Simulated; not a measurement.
# Si2SrPd2, PBE: a self-consistent calculation at fixed positions

Program: an electronic-structure code (development build), plane waves with its own PAW datasets. The cell is strained, with displaced atoms. It was generated, and needn't be a real material.

## Input

Lengths are in Å, energies in eV and positions fractional. Keys for the starting density, mixing and convergence are left out.

```yaml
crystal:
  lattice:
    - [-0.135001, 4.332443, 0.068449]
    - [4.381643, -0.135001, -0.076684]
    - [2.211178, 2.020299, -4.763435]
  atoms:
    - { symbol: Si, position: [0.362616, 0.382267, 0.24534] }
    - { symbol: Si, position: [0.646879, 0.625276, 0.755735] }
    - { symbol: Sr, position: [0.987412, 0.013864, 0.986923] }
    - { symbol: Pd, position: [0.755471, 0.247186, 0.510689] }
    - { symbol: Pd, position: [0.277641, 0.741239, 0.502449] }
kpoints:
  mp_grid: { grid: [5, 5, 4], shift: [0.0, 0.0, 0.0] }
magnetization:
  spin_polarized: false
scf:
  occupations: { method: fermi_dirac }
  lower_state_search: "off"
hamiltonian:
  pseudopotentials: { kind: paw }
  xc: pbe
basis:
  ecutwfc: 420
```

## Result

- Free energy: -18764.9896 eV per cell, -3752.9979 eV per atom (its zero depends on the PAW datasets)
- Energy extrapolated to zero smearing: -18764.9454 eV per cell
- Valence electrons: 54
- k-points at the start of the run: 51
- Spin: not polarised

Electrons near each atom are the smooth valence density's integral over a sphere (radii in Å: Si 1.40, Sr 1.40, Pd 1.40). The spheres may overlap, only waves up to 11 Å⁻¹ are summed, and the values aren't ionic charges.

| Atom | Electrons |
|---|---|
| Si 1 | 3.55 |
| Si 2 | 3.63 |
| Sr 3 | 8.15 |
| Pd 4 | 17.48 |
| Pd 5 | 17.47 |

Long-wave Fourier components of the smooth valence density, as its integral over the cell times exp(-iG·r), in electrons:

| h k l | d, Å | Re | Im |
|---|---|---|---|
| 0 0 1 | 4.755 | -22.7 | 1.82 |
| 0 1 1 | 4.026 | 4.62 | 0.04 |
| 1 0 0 | 3.983 | 1.76 | 0.77 |
| 0 1 0 | 3.922 | 2.78 | -0.48 |
| 1 0 1 | 3.892 | 4.14 | 0.91 |
| 1 -1 0 | 3.173 | -16.6 | 4.22 |
| 1 1 1 | 2.985 | -16.4 | 2.75 |
| 1 -1 -1 | 2.700 | 24.9 | -1.78 |
| 0 1 2 | 2.610 | 3.20 | 0.33 |
| 1 0 -1 | 2.595 | 6.65 | -0.15 |
| 1 -1 1 | 2.584 | 23.8 | -2.77 |
| 1 1 2 | 2.531 | 23.5 | -2.44 |
| 0 1 -1 | 2.526 | 4.13 | -0.63 |
| 1 1 0 | 2.526 | 23.4 | -1.38 |

This state isn't known to be the ground state.
